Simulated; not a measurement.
# ReO6Sr2Zn, PBE: a self-consistent calculation at fixed positions

Program: an electronic-structure code (development build), plane waves with its own PAW datasets. The cell is strained, with displaced atoms. It was generated, and needn't be a real material.

## Input

Lengths are in Å, energies in eV and positions fractional. Keys for the starting density, mixing and convergence are left out.

```yaml
crystal:
  lattice:
    - [0.000336, 5.50226, -0.112144]
    - [5.428181, 0.000336, 0.105966]
    - [2.638226, 2.831763, -4.122791]
  atoms:
    - { symbol: Re, position: [0.529014, 0.477961, 0.986884] }
    - { symbol: O, position: [0.266141, 0.26853, 0.467426] }
    - { symbol: O, position: [0.72834, 0.733847, 0.526332] }
    - { symbol: O, position: [0.188532, 0.232547, 0.020673] }
    - { symbol: O, position: [0.287255, 0.748381, 0.011663] }
    - { symbol: O, position: [0.790756, 0.724458, 0.982047] }
    - { symbol: O, position: [0.713202, 0.230526, 0.008599] }
    - { symbol: Sr, position: [0.741365, 0.24132, 0.509291] }
    - { symbol: Sr, position: [0.205822, 0.697536, 0.544222] }
    - { symbol: Zn, position: [0.015451, 0.973199, 0.02681] }
kpoints:
  mp_grid: { grid: [4, 4, 5], shift: [0.5, 0.0, 0.5] }
magnetization:
  spin_polarized: false
scf:
  occupations: { method: fermi_dirac }
  lower_state_search: "off"
hamiltonian:
  pseudopotentials: { kind: paw }
  xc: pbe
basis:
  ecutwfc: 420
```

## Result

- Free energy: -24684.6281 eV per cell, -2468.4628 eV per atom (its zero depends on the PAW datasets)
- Energy extrapolated to zero smearing: -24684.5703 eV per cell
- Valence electrons: 83
- k-points at the start of the run: 40
- Spin: not polarised

Electrons near each atom are the smooth valence density's integral over a sphere (radii in Å: Re 1.40, O 0.95, Sr 1.40, Zn 1.40). The spheres may overlap, only waves up to 11 Å⁻¹ are summed, and the values aren't ionic charges.

| Atom | Electrons |
|---|---|
| Re 1 | 14.92 |
| O 2 | 5.69 |
| O 3 | 5.74 |
| O 4 | 5.79 |
| O 5 | 5.74 |
| O 6 | 5.74 |
| O 7 | 5.91 |
| Sr 8 | 8.05 |
| Sr 9 | 8.10 |
| Zn 10 | 12.59 |

Long-wave Fourier components of the smooth valence density, as its integral over the cell times exp(-iG·r), in electrons:

| h k l | d, Å | Re | Im |
|---|---|---|---|
| 1 0 1 | 4.659 | -2.58 | -1.36 |
| 0 1 0 | 4.611 | -3.83 | -0.13 |
| 1 0 0 | 4.490 | 0.32 | 1.24 |
| 0 1 1 | 4.453 | -2.00 | -2.45 |
| 0 0 1 | 4.115 | 18.0 | 0.40 |
| 1 1 1 | 3.865 | 17.6 | -4.46 |
| 1 -1 0 | 3.860 | 16.5 | -5.03 |
| 1 -1 1 | 2.896 | 15.0 | -6.94 |
| 1 1 2 | 2.818 | 14.9 | -3.59 |
| 1 1 0 | 2.816 | 15.0 | 1.94 |
| 2 0 1 | 2.749 | 16.3 | -3.48 |
| 1 -1 -1 | 2.741 | 13.6 | -2.94 |
| 0 2 1 | 2.713 | 14.5 | 2.95 |
| 1 0 2 | 2.495 | 0.26 | -2.59 |

This state isn't known to be the ground state.
